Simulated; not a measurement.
# Pt4Zr4B4, a composed functional: a self-consistent calculation at fixed positions

Program: an electronic-structure code (development build), plane waves with its own PAW datasets. The cell is a known structure type with other elements put in, at an estimated volume, with no exact symmetry. It was generated, and needn't be a real material.

## Input

Lengths are in Å, energies in eV and positions fractional. Keys for the starting density, mixing and convergence are left out.

```yaml
crystal:
  lattice:
    - [6.17571674, 0.03959276, 0.00920475]
    - [0.02341723, 3.64540837, 0.06008383]
    - [0.01051943, 0.11610311, 7.09344354]
  atoms:
    - { symbol: Pt, position: [0.150822, 0.250037, 0.056626] }
    - { symbol: Pt, position: [0.373081, 0.781316, 0.549806] }
    - { symbol: Pt, position: [0.665386, 0.263698, 0.424378] }
    - { symbol: Pt, position: [0.86783, 0.758954, 0.94406] }
    - { symbol: Zr, position: [0.031303, 0.225114, 0.682943] }
    - { symbol: Zr, position: [0.466554, 0.722285, 0.166273] }
    - { symbol: Zr, position: [0.54124, 0.28963, 0.824761] }
    - { symbol: Zr, position: [0.981038, 0.702273, 0.338598] }
    - { symbol: B, position: [0.277735, 0.248297, 0.365742] }
    - { symbol: B, position: [0.236188, 0.737235, 0.867184] }
    - { symbol: B, position: [0.783096, 0.266269, 0.13669] }
    - { symbol: B, position: [0.761957, 0.696458, 0.626276] }
kpoints:
  mp_grid: { grid: [3, 5, 3], shift: [0.0, 0.0, 0.0] }
magnetization:
  spin_polarized: false
scf:
  occupations: { method: fermi_dirac, width: 0.0432 }
  lower_state_search: "off"
hamiltonian:
  pseudopotentials: { kind: paw }
  xc: { exchange: rpw86, correlation: none }
basis:
  ecutwfc: 420
```

## Result

- Free energy: -67168.2843 eV per cell, -5597.3570 eV per atom (its zero depends on the PAW datasets)
- Energy extrapolated to zero smearing: -67168.2605 eV per cell
- Valence electrons: 132
- k-points at the start of the run: 23
- Spin: not polarised

Electrons near each atom are the smooth valence density's integral over a sphere (radii in Å: Pt 1.40, Zr 1.40, B 1.15). The spheres may overlap, only waves up to 11 Å⁻¹ are summed, and the values aren't ionic charges.

| Atom | Electrons |
|---|---|
| Pt 1 | 17.45 |
| Pt 2 | 17.34 |
| Pt 3 | 17.45 |
| Pt 4 | 17.42 |
| Zr 5 | 10.34 |
| Zr 6 | 10.31 |
| Zr 7 | 10.26 |
| Zr 8 | 10.36 |
| B 9 | 2.97 |
| B 10 | 2.96 |
| B 11 | 3.01 |
| B 12 | 2.98 |

Long-wave Fourier components of the smooth valence density, as its integral over the cell times exp(-iG·r), in electrons:

| h k l | d, Å | Re | Im |
|---|---|---|---|
| 0 0 1 | 7.090 | 0.63 | -1.69 |
| 1 0 0 | 6.175 | 1.62 | 0.85 |
| 1 0 1 | 4.663 | 17.4 | -0.95 |
| 1 0 -1 | 4.651 | 17.3 | -3.31 |
| 0 1 0 | 3.644 | -2.96 | -0.37 |
| 0 0 2 | 3.545 | 19.9 | 3.40 |
| 0 1 1 | 3.285 | -0.45 | 2.36 |
| 0 1 -1 | 3.199 | -1.77 | -3.93 |
| 1 1 0 | 3.156 | 2.11 | -4.27 |
| 1 -1 0 | 3.121 | -0.13 | -1.97 |
| 2 0 0 | 3.088 | 6.55 | 1.66 |
| 1 0 2 | 3.078 | -20.9 | 0.20 |
| 1 0 -2 | 3.071 | 22.5 | -2.60 |
| 1 1 1 | 2.916 | -21.2 | 5.14 |

This state isn't known to be the ground state.
